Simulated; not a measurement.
# TeNa, PBE: a self-consistent calculation at fixed positions

Program: an electronic-structure code (development build), plane waves with its own PAW datasets. The system is an isolated atom, molecule or cluster in a periodic box.

## Input

Lengths are in Å, energies in eV and positions fractional. Keys for the starting density, mixing and convergence are left out.

```yaml
crystal:
  lattice:
    - [8.93144, 0.0, 0.0]
    - [0.0, 9.614079, 0.0]
    - [0.0, 0.0, 11.838992]
  atoms:
    - { symbol: Te, position: [0.395973, 0.178509, 0.529393] }
    - { symbol: Na, position: [0.093729, 0.255389, 0.711582] }
kpoints:
  mp_grid: { grid: [1, 1, 1], shift: [0.0, 0.0, 0.0] }
magnetization:
  spin_polarized: false
scf:
  occupations: { method: fermi_dirac }
  lower_state_search: "off"
hamiltonian:
  pseudopotentials: { kind: paw }
  xc: pbe
basis:
  ecutwfc: 420
```

## Result

- Free energy: -8464.6874 eV per cell, -4232.3437 eV per atom (its zero depends on the PAW datasets)
- Energy extrapolated to zero smearing: -8464.5703 eV per cell
- Valence electrons: 25
- k-points at the start of the run: 1
- Spin: not polarised

Electrons near each atom are the smooth valence density's integral over a sphere (radii in Å: Te 1.40, Na 1.40). The spheres may overlap, only waves up to 11 Å⁻¹ are summed, and the values aren't ionic charges.

| Atom | Electrons |
|---|---|
| Te 1 | 13.92 |
| Na 2 | 8.08 |

Long-wave Fourier components of the smooth valence density, as its integral over the cell times exp(-iG·r), in electrons:

| h k l | d, Å | Re | Im |
|---|---|---|---|
| 0 0 1 | 11.839 | -17.6 | 11.0 |
| 0 1 0 | 9.614 | 6.43 | -22.1 |
| 1 0 0 | 8.931 | -5.41 | -13.9 |
| 0 1 1 | 7.463 | 4.05 | 16.0 |
| 0 1 -1 | 7.463 | -16.5 | 14.1 |
| 1 0 1 | 7.130 | 15.8 | 14.1 |
| 1 0 -1 | 7.130 | 3.67 | 5.68 |
| 1 1 0 | 6.543 | -17.4 | 0.03 |
| 1 -1 0 | 6.543 | 7.23 | -7.31 |
| 0 0 2 | 5.920 | 5.97 | -8.78 |
| 1 1 1 | 5.727 | 18.1 | -11.2 |
| 1 1 -1 | 5.727 | 8.19 | 2.23 |
| 1 -1 1 | 5.727 | -7.67 | 16.1 |
| 1 -1 -1 | 5.727 | 0.01 | 6.93 |

This state isn't known to be the ground state.
